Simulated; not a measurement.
# Hg4Tb2, LDA: a self-consistent calculation at fixed positions

Program: an electronic-structure code (development build), plane waves with its own PAW datasets. The cell is a known structure type with other elements put in, at an estimated volume. It was generated, and needn't be a real material.

## Input

Lengths are in Å, energies in eV and positions fractional. Keys for the starting density, mixing and convergence are left out.

```yaml
crystal:
  lattice:
    - [4.7846517, 8.28725589, 0.0]
    - [-2.39232585, 4.14362794, 0.0]
    - [0.0, 0.0, 3.43815726]
  atoms:
    - { symbol: Hg, position: [0.16665, 0.3334, 0.5] }
    - { symbol: Hg, position: [0.66665, 0.3334, 0.5] }
    - { symbol: Hg, position: [0.3333, 0.6667, 0.5] }
    - { symbol: Hg, position: [0.8333, 0.6667, 0.5] }
    - { symbol: Tb, position: [0.0, 0.0, 0.0], spin: 6, spin_axis: [0.0, 0.0, 1.0] }
    - { symbol: Tb, position: [0.5, 0.0, 0.0], spin: -6, spin_axis: [0.0, 0.0, 1.0] }
kpoints:
  mp_grid: { grid: [2, 4, 5], shift: [0.0, 0.0, 0.0] }
magnetization:
  noncollinear: true
  spin_orbit: false
scf:
  occupations: { method: fermi_dirac }
hamiltonian:
  pseudopotentials: { kind: paw }
  xc: lda
basis:
  ecutwfc: 420
```

## Result

- Free energy: -73560.6927 eV per cell, -12260.1155 eV per atom (its zero depends on the PAW datasets)
- Energy extrapolated to zero smearing: -73560.3728 eV per cell
- Valence electrons: 118
- k-points at the start of the run: 18
- Spin: spinor wavefunctions
- Total spin moment of the cell: about (0.0, 0.0, 0.0) μB

Electrons near each atom are the smooth valence density's integral over a sphere (radii in Å: Hg 1.40, Tb 1.40). The spheres may overlap, only waves up to 11 Å⁻¹ are summed, and the values aren't ionic charges. The spin moments are the program's own, under a smooth weight round each atom that overlaps its neighbours', so an atom can show some of a neighbour's spin and they needn't add up to the total.

| Atom | Electrons | Spin moment (x, y, z), μB |
|---|---|---|
| Hg 1 | 18.77 | 0.00, 0.00, 0.00 |
| Hg 2 | 18.77 | 0.00, 0.00, 0.00 |
| Hg 3 | 18.77 | 0.00, 0.00, 0.00 |
| Hg 4 | 18.77 | 0.00, 0.00, 0.00 |
| Tb 5 | 16.76 | 0.00, 0.00, 5.57 |
| Tb 6 | 16.76 | 0.00, 0.00, -5.57 |

Long-wave Fourier components of the smooth valence density, as its integral over the cell times exp(-iG·r), in electrons:

| h k l | d, Å | Re | Im |
|---|---|---|---|
| 2 0 0 | 4.144 | -2.61 | -0.01 |
| 0 1 0 | 4.144 | -2.61 | 0.01 |
| 2 1 0 | 4.144 | -2.59 | 0.00 |
| 0 0 1 | 3.438 | -30.1 | 0.00 |
| 2 0 1 | 2.646 | 42.9 | 0.01 |
| 2 0 -1 | 2.646 | 42.9 | 0.01 |
| 0 1 1 | 2.646 | 42.9 | -0.01 |
| 0 1 -1 | 2.646 | 42.9 | -0.01 |
| 2 1 1 | 2.646 | 42.9 | 0.00 |
| 2 1 -1 | 2.646 | 42.9 | 0.00 |
| 2 -1 0 | 2.392 | 58.3 | 0.02 |
| 4 1 0 | 2.392 | 58.3 | 0.01 |
| 2 2 0 | 2.392 | 58.3 | -0.01 |
| 4 0 0 | 2.072 | -0.20 | -0.01 |

A later search on this cell and these settings reached a state 3.5 meV per atom lower, so the state above isn't the ground state. An open f shell has many self-consistent states, and a run often ends in a higher one.
